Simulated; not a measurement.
# Bi4Cm4, r2SCAN: a self-consistent calculation at fixed positions

Program: an electronic-structure code (development build), plane waves with its own PAW datasets. The cell is disordered. It was generated, and needn't be a real material.

## Input

Lengths are in Å, energies in eV and positions fractional. Keys for the starting density, mixing and convergence are left out.

```yaml
crystal:
  lattice:
    - [7.383165, -0.130609, 0.37241]
    - [-0.464426, 6.449925, 0.628298]
    - [0.469989, -0.128945, 6.065302]
  atoms:
    - { symbol: Bi, position: [0.336405, 0.629573, 0.971141] }
    - { symbol: Bi, position: [0.378812, 0.126974, 0.962249] }
    - { symbol: Bi, position: [0.858851, 0.874198, 0.939887] }
    - { symbol: Bi, position: [0.91739, 0.374839, 0.857519] }
    - { symbol: Cm, position: [0.602181, 0.903344, 0.525861] }
    - { symbol: Cm, position: [0.0397, 0.22683, 0.348939] }
    - { symbol: Cm, position: [0.609222, 0.413465, 0.302352] }
    - { symbol: Cm, position: [0.151473, 0.729463, 0.479883] }
kpoints:
  mp_grid: { grid: [3, 3, 3], shift: [0.0, 0.5, 0.0] }
magnetization:
  spin_polarized: false
scf:
  occupations: { method: gaussian, width: 0.0367 }
hamiltonian:
  pseudopotentials: { kind: paw }
  xc: r2scan
basis:
  ecutwfc: 500
```

## Result

- Free energy: -114421.1197 eV per cell, -14302.6400 eV per atom (its zero depends on the PAW datasets)
- Energy extrapolated to zero smearing: -114421.1182 eV per cell
- Valence electrons: 132
- k-points at the start of the run: 14
- Spin: not polarised

Electrons near each atom are the smooth valence density's integral over a sphere (radii in Å: Bi 1.40, Cm 1.40). The spheres may overlap, only waves up to 11 Å⁻¹ are summed, and the values aren't ionic charges.

| Atom | Electrons |
|---|---|
| Bi 1 | 12.86 |
| Bi 2 | 12.83 |
| Bi 3 | 12.80 |
| Bi 4 | 12.87 |
| Cm 5 | 15.46 |
| Cm 6 | 15.48 |
| Cm 7 | 15.46 |
| Cm 8 | 15.46 |

Long-wave Fourier components of the smooth valence density, as its integral over the cell times exp(-iG·r), in electrons:

| h k l | d, Å | Re | Im |
|---|---|---|---|
| 1 0 0 | 7.301 | 3.04 | -0.94 |
| 0 1 0 | 6.452 | -0.14 | 1.01 |
| 0 0 1 | 6.015 | 1.07 | -6.09 |
| 1 -1 0 | 5.077 | -9.67 | 10.3 |
| 1 0 1 | 4.982 | -3.76 | 0.48 |
| 1 1 0 | 4.624 | 3.93 | -2.52 |
| 0 1 1 | 4.590 | -17.2 | 0.34 |
| 1 0 -1 | 4.363 | -0.92 | -6.87 |
| 0 1 -1 | 4.231 | 8.59 | -15.6 |
| 1 1 1 | 3.950 | -9.79 | -11.8 |
| 1 -1 1 | 3.937 | 4.85 | -17.6 |
| 1 -1 -1 | 3.825 | 16.7 | 4.91 |
| 2 0 0 | 3.650 | 10.8 | -3.04 |
| 1 1 -1 | 3.435 | 3.84 | 19.1 |

This state isn't known to be the ground state.
